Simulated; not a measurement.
# I6PtRb2, a composed functional: a self-consistent calculation at fixed positions

Program: an electronic-structure code (development build), plane waves with its own PAW datasets. The cell is a known structure type with other elements put in, at an estimated volume. It was generated, and needn't be a real material.

## Input

Lengths are in Å, energies in eV and positions fractional. Keys for the starting density, mixing and convergence are left out.

```yaml
crystal:
  lattice:
    - [0.0, 5.638218, 5.638218]
    - [5.638218, 0.0, 5.638218]
    - [5.638218, 5.638218, 0.0]
  atoms:
    - { symbol: I, position: [0.762, 0.238, 0.238] }
    - { symbol: I, position: [0.238, 0.762, 0.238] }
    - { symbol: I, position: [0.238, 0.762, 0.762] }
    - { symbol: I, position: [0.762, 0.238, 0.762] }
    - { symbol: I, position: [0.238, 0.238, 0.762] }
    - { symbol: I, position: [0.762, 0.762, 0.238] }
    - { symbol: Pt, position: [0.0, 0.0, 0.0] }
    - { symbol: Rb, position: [0.25, 0.25, 0.25] }
    - { symbol: Rb, position: [0.75, 0.75, 0.75] }
kpoints:
  mp_grid: { grid: [2, 2, 2], shift: [0, 0, 0] }
magnetization:
  spin_polarized: false
scf:
  occupations: { method: fermi_dirac }
hamiltonian:
  pseudopotentials: { kind: paw }
  xc: { exchange: pbe, correlation: pbe, exx: { coeff: 0.333 } }
basis:
  ecutwfc: 420
```

## Result

The hybrid ran on the mesh above. Its free energy and density were then corrected to a 3×3×3 mesh, by adding the change that a PBE run showed between the two meshes.

- Free energy: -64178.6064 eV per cell, -7130.9563 eV per atom (its zero depends on the PAW datasets)
- Valence electrons: 138
- k-points at the start of the run: 3
- Spin: not polarised

Electrons near each atom are the smooth valence density's integral over a sphere (radii in Å: I 1.40, Pt 1.40, Rb 1.40). The spheres may overlap, only waves up to 11 Å⁻¹ are summed, and the values aren't ionic charges.

| Atom | Electrons |
|---|---|
| I 1 | 15.12 |
| I 2 | 15.12 |
| I 3 | 15.12 |
| I 4 | 15.12 |
| I 5 | 15.12 |
| I 6 | 15.12 |
| Pt 7 | 16.93 |
| Rb 8 | 7.45 |
| Rb 9 | 7.45 |

Long-wave Fourier components of the smooth valence density, as its integral over the cell times exp(-iG·r), in electrons:

| h k l | d, Å | Re | Im |
|---|---|---|---|
| 0 0 1 | 6.511 | 22.8 | 0.00 |
| 0 1 0 | 6.511 | 22.8 | 0.00 |
| 1 0 0 | 6.511 | 22.8 | 0.00 |
| 1 1 1 | 6.511 | 22.8 | 0.00 |
| 0 1 1 | 5.638 | 30.6 | 0.00 |
| 1 0 1 | 5.638 | 30.6 | 0.00 |
| 1 1 0 | 5.638 | 30.6 | 0.00 |
| 0 1 -1 | 3.987 | -0.21 | 0.00 |
| 1 0 -1 | 3.987 | -0.21 | 0.00 |
| 1 1 2 | 3.987 | -0.21 | 0.00 |
| 1 2 1 | 3.987 | -0.21 | 0.00 |
| 1 -1 0 | 3.987 | -0.21 | 0.00 |
| 2 1 1 | 3.987 | -0.21 | 0.00 |
| 0 1 2 | 3.400 | 10.3 | 0.00 |

This state isn't known to be the ground state.
